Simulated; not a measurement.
# SnTiPd, r2SCAN: a self-consistent calculation at fixed positions

Program: an electronic-structure code (development build), plane waves with its own PAW datasets. The cell is a slab in vacuum. It was generated, and needn't be a real material.

## Input

Lengths are in Å, energies in eV and positions fractional. Keys for the starting density, mixing and convergence are left out.

```yaml
crystal:
  lattice:
    - [4.401086, 0.0, 0.0]
    - [2.155996, -3.776912, 0.0]
    - [0.0, 0.0, 19.66969827]
  atoms:
    - { symbol: Sn, position: [0.534937, 0.561954, 0.43213678] }
    - { symbol: Ti, position: [0.204626, 0.251516, 0.52215128], spin: 1.0 }
    - { symbol: Pd, position: [0.586143, 0.518125, 0.56786322], spin: 1.0 }
kpoints:
  mp_grid: { grid: [5, 5, 1], shift: [0.5, 0.5, 0.0] }
magnetization:
  spin_polarized: true
scf:
  occupations: { method: fermi_dirac }
hamiltonian:
  pseudopotentials: { kind: paw }
  xc: r2scan
efield:
  axis: 3
  dipole_correction: true
basis:
  ecutwfc: 500
```

## Result

- Free energy: -15526.4983 eV per cell, -5175.4994 eV per atom (its zero depends on the PAW datasets)
- Energy extrapolated to zero smearing: -15526.4649 eV per cell
- Valence electrons: 44
- k-points at the start of the run: 13
- Spin: collinear
- Total spin moment of the cell: about 1.9 μB

Electrons near each atom are the smooth valence density's integral over a sphere (radii in Å: Sn 1.40, Ti 1.40, Pd 1.40). The spheres may overlap, only waves up to 11 Å⁻¹ are summed, and the values aren't ionic charges. The spin moments are the program's own, from other spheres that don't overlap.

| Atom | Electrons | Spin moment, μB |
|---|---|---|
| Sn 1 | 12.12 | 0.04 |
| Ti 2 | 10.61 | 1.24 |
| Pd 3 | 17.28 | 0.02 |

Long-wave Fourier components of the smooth valence density, as its integral over the cell times exp(-iG·r), in electrons:

| h k l | d, Å | Re | Im |
|---|---|---|---|
| 0 0 1 | 19.670 | -40.5 | 3.29 |
| 0 0 2 | 9.835 | 30.9 | -6.14 |
| 0 0 3 | 6.557 | -17.9 | 8.17 |
| 0 0 4 | 4.917 | 4.74 | -9.15 |
| 0 0 5 | 3.934 | 5.88 | 9.01 |
| 1 0 0 | 3.822 | -18.8 | 1.02 |
| 1 1 0 | 3.783 | 10.5 | -16.0 |
| 0 1 0 | 3.777 | -22.4 | -3.24 |
| 1 0 1 | 3.752 | 15.8 | -0.87 |
| 1 0 -1 | 3.752 | 17.7 | 0.29 |
| 1 1 1 | 3.715 | -7.46 | 14.7 |
| 1 1 -1 | 3.715 | -10.3 | 14.6 |
| 0 1 1 | 3.709 | 22.2 | 1.75 |
| 0 1 -1 | 3.709 | 18.2 | 5.43 |

This state isn't known to be the ground state.
